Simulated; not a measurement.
# O2Os, r2SCAN: a self-consistent calculation at fixed positions

Program: an electronic-structure code (development build), plane waves with its own PAW datasets. The system is an isolated atom, molecule or cluster in a periodic box.

## Input

Lengths are in Å, energies in eV and positions fractional. Keys for the starting density, mixing and convergence are left out.

```yaml
crystal:
  lattice:
    - [14.662199, 0.0, 0.0]
    - [0.0, 14.662199, 0.0]
    - [0.0, 0.0, 14.662199]
  atoms:
    - { symbol: O, position: [0.5, 0.5, 0.5] }
    - { symbol: Os, position: [0.410387579, 0.589612421, 0.5] }
    - { symbol: O, position: [0.466202651, 0.645427492, 0.602887939] }
kpoints:
  mp_grid: { grid: [1, 1, 1], shift: [0.0, 0.0, 0.0] }
magnetization:
  spin_polarized: false
scf:
  occupations: { method: fermi_dirac }
  lower_state_search: "off"
hamiltonian:
  pseudopotentials: { kind: paw }
  xc: r2scan
basis:
  ecutwfc: 500
```

## Result

- Free energy: -12524.7058 eV per cell, -4174.9019 eV per atom (its zero depends on the PAW datasets)
- Energy extrapolated to zero smearing: -12524.6112 eV per cell
- Valence electrons: 28
- k-points at the start of the run: 1
- Spin: not polarised

Electrons near each atom are the smooth valence density's integral over a sphere (radii in Å: O 0.95, Os 1.40). The spheres may overlap, only waves up to 11 Å⁻¹ are summed, and the values aren't ionic charges.

| Atom | Electrons |
|---|---|
| O 1 | 5.45 |
| Os 2 | 14.70 |
| O 3 | 5.42 |

Long-wave Fourier components of the smooth valence density, as its integral over the cell times exp(-iG·r), in electrons:

| h k l | d, Å | Re | Im |
|---|---|---|---|
| 0 0 1 | 14.662 | -26.1 | 3.74 |
| 0 1 0 | 14.662 | -22.7 | 12.9 |
| 1 0 0 | 14.662 | -24.9 | -9.32 |
| 0 1 1 | 10.368 | 18.6 | -13.9 |
| 0 1 -1 | 10.368 | 24.3 | -9.38 |
| 1 0 1 | 10.368 | 24.1 | 5.27 |
| 1 0 -1 | 10.368 | 22.4 | 12.4 |
| 1 1 0 | 10.368 | 25.3 | -3.94 |
| 1 -1 0 | 10.368 | 15.0 | 18.8 |
| 1 1 1 | 8.465 | -21.6 | 5.86 |
| 1 1 -1 | 8.465 | -26.1 | 0.33 |
| 1 -1 1 | 8.465 | -17.5 | -15.7 |
| 1 -1 -1 | 8.465 | -10.9 | -18.8 |
| 0 0 2 | 7.331 | 21.4 | -5.70 |

This state isn't known to be the ground state.
